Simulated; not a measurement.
# H4Te4Tm4, r2SCAN: a self-consistent calculation at fixed positions

Program: an electronic-structure code (development build), plane waves with its own PAW datasets. The cell is a known structure type with other elements put in, then strained and with its atoms displaced. It was generated, and needn't be a real material.

## Input

Lengths are in Å, energies in eV and positions fractional. Keys for the starting density, mixing and convergence are left out.

```yaml
crystal:
  lattice:
    - [7.176659, -0.102612, -0.045288]
    - [-0.065712, 4.525306, 0.01075]
    - [-0.057694, 0.021385, 9.02059]
  atoms:
    - { symbol: H, position: [0.006476, 0.974461, 0.434927] }
    - { symbol: H, position: [0.999999, 0.005884, 0.93831] }
    - { symbol: H, position: [0.506603, 0.118848, 0.998306] }
    - { symbol: H, position: [0.505518, 0.866959, 0.495934] }
    - { symbol: Te, position: [0.501726, 0.469427, 0.01279] }
    - { symbol: Te, position: [0.501894, 0.54031, 0.503566] }
    - { symbol: Te, position: [0.004167, 0.998301, 0.264179] }
    - { symbol: Te, position: [0.996225, 0.988212, 0.772057] }
    - { symbol: Tm, position: [0.249476, 0.490544, 0.745608] }
    - { symbol: Tm, position: [0.745151, 0.503947, 0.245649] }
    - { symbol: Tm, position: [0.749783, 0.49444, 0.753023] }
    - { symbol: Tm, position: [0.248058, 0.477356, 0.246401] }
kpoints:
  mp_grid: { grid: [3, 4, 2], shift: [0.0, 0.5, 0.5] }
magnetization:
  spin_polarized: false
scf:
  occupations: { method: cold, width: 0.1963 }
  lower_state_search: standard
hamiltonian:
  pseudopotentials: { kind: paw }
  xc: r2scan
basis:
  ecutwfc: 500
```

## Result

- Free energy: -79729.5941 eV per cell, -6644.1328 eV per atom (its zero depends on the PAW datasets)
- Energy extrapolated to zero smearing: -79729.6491 eV per cell
- Valence electrons: 160
- k-points at the start of the run: 12
- Spin: not polarised

Electrons near each atom are the smooth valence density's integral over a sphere (radii in Å: H 0.66, Te 1.40, Tm 1.40). The spheres may overlap, only waves up to 11 Å⁻¹ are summed, and the values aren't ionic charges.

| Atom | Electrons |
|---|---|
| H 1 | 0.73 |
| H 2 | 0.76 |
| H 3 | 0.70 |
| H 4 | 0.78 |
| Te 5 | 14.53 |
| Te 6 | 14.57 |
| Te 7 | 14.53 |
| Te 8 | 14.55 |
| Tm 9 | 21.00 |
| Tm 10 | 21.05 |
| Tm 11 | 21.03 |
| Tm 12 | 21.06 |

Long-wave Fourier components of the smooth valence density, as its integral over the cell times exp(-iG·r), in electrons:

| h k l | d, Å | Re | Im |
|---|---|---|---|
| 0 0 1 | 9.020 | 1.62 | -0.99 |
| 1 0 0 | 7.174 | -0.37 | 0.32 |
| 1 0 -1 | 5.649 | 1.35 | 0.02 |
| 1 0 1 | 5.580 | -0.04 | 2.25 |
| 0 1 0 | 4.524 | -72.5 | -2.07 |
| 0 0 2 | 4.510 | -72.6 | 1.94 |
| 0 1 1 | 4.051 | -1.57 | -5.90 |
| 0 1 -1 | 4.037 | 1.12 | -6.73 |
| 1 -1 0 | 3.877 | 49.1 | -0.73 |
| 1 0 -2 | 3.840 | -43.1 | -8.11 |
| 1 0 2 | 3.797 | -45.7 | 8.71 |
| 1 1 0 | 3.778 | 41.4 | -0.21 |
| 2 0 0 | 3.587 | -22.8 | -2.36 |
| 1 -1 -1 | 3.576 | 0.77 | -2.97 |

This state isn't known to be the ground state.
